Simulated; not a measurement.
# Ge3Yb3Hg3, PBE: a self-consistent calculation at fixed positions

Program: an electronic-structure code (development build), plane waves with its own PAW datasets. The cell is a known structure type with other elements put in, at an estimated volume. It was generated, and needn't be a real material.

## Input

Lengths are in Å, energies in eV and positions fractional. Keys for the starting density, mixing and convergence are left out.

```yaml
crystal:
  lattice:
    - [7.34703089, 0.0, 0.0]
    - [-3.67351545, 6.36271763, 0.0]
    - [0.0, 0.0, 4.31160459]
  atoms:
    - { symbol: Ge, position: [0.0, 0.0, 0.0] }
    - { symbol: Yb, position: [0.58159, 0.0, 0.0] }
    - { symbol: Yb, position: [0.41841, 0.41841, 0.0] }
    - { symbol: Yb, position: [0.0, 0.58159, 0.0] }
    - { symbol: Ge, position: [0.3333, 0.6667, 0.5] }
    - { symbol: Ge, position: [0.6667, 0.3333, 0.5] }
    - { symbol: Hg, position: [0.25011, 0.0, 0.5] }
    - { symbol: Hg, position: [0.74989, 0.74989, 0.5] }
    - { symbol: Hg, position: [0.0, 0.25011, 0.5] }
kpoints:
  mp_grid: { grid: [3, 3, 4], shift: [0.0, 0.0, 0.5] }
magnetization:
  spin_polarized: true
scf:
  occupations: { method: fermi_dirac }
hamiltonian:
  pseudopotentials: { kind: paw }
  xc: pbe
basis:
  ecutwfc: 420
```

## Result

- Free energy: -95714.6931 eV per cell, -10634.9659 eV per atom (its zero depends on the PAW datasets)
- Energy extrapolated to zero smearing: -95714.5472 eV per cell
- Valence electrons: 174
- k-points at the start of the run: 8
- Spin: collinear, with every site's spin moment under 0.01 μB

Electrons near each atom are the smooth valence density's integral over a sphere (radii in Å: Ge 1.40, Yb 1.40, Hg 1.40). The spheres may overlap, only waves up to 11 Å⁻¹ are summed, and the values aren't ionic charges.

| Atom | Electrons |
|---|---|
| Ge 1 | 12.94 |
| Yb 2 | 22.02 |
| Yb 3 | 22.02 |
| Yb 4 | 22.02 |
| Ge 5 | 12.98 |
| Ge 6 | 12.98 |
| Hg 7 | 18.62 |
| Hg 8 | 18.62 |
| Hg 9 | 18.62 |

Long-wave Fourier components of the smooth valence density, as its integral over the cell times exp(-iG·r), in electrons:

| h k l | d, Å | Re | Im |
|---|---|---|---|
| 0 1 0 | 6.363 | 1.68 | 0.00 |
| 1 0 0 | 6.363 | 1.68 | 0.00 |
| 1 -1 0 | 6.363 | 1.66 | 0.00 |
| 0 0 1 | 4.312 | -0.15 | 0.00 |
| 1 1 0 | 3.674 | -4.38 | 4.59 |
| 1 -2 0 | 3.674 | -4.38 | 4.59 |
| 2 -1 0 | 3.674 | -4.38 | -4.59 |
| 0 1 1 | 3.569 | -6.32 | 0.00 |
| 0 1 -1 | 3.569 | -6.32 | 0.00 |
| 1 0 1 | 3.569 | -6.32 | 0.00 |
| 1 0 -1 | 3.569 | -6.32 | 0.00 |
| 1 -1 1 | 3.569 | -6.31 | 0.00 |
| 1 -1 -1 | 3.569 | -6.31 | 0.00 |
| 0 2 0 | 3.181 | 21.4 | 0.00 |

This state isn't known to be the ground state.
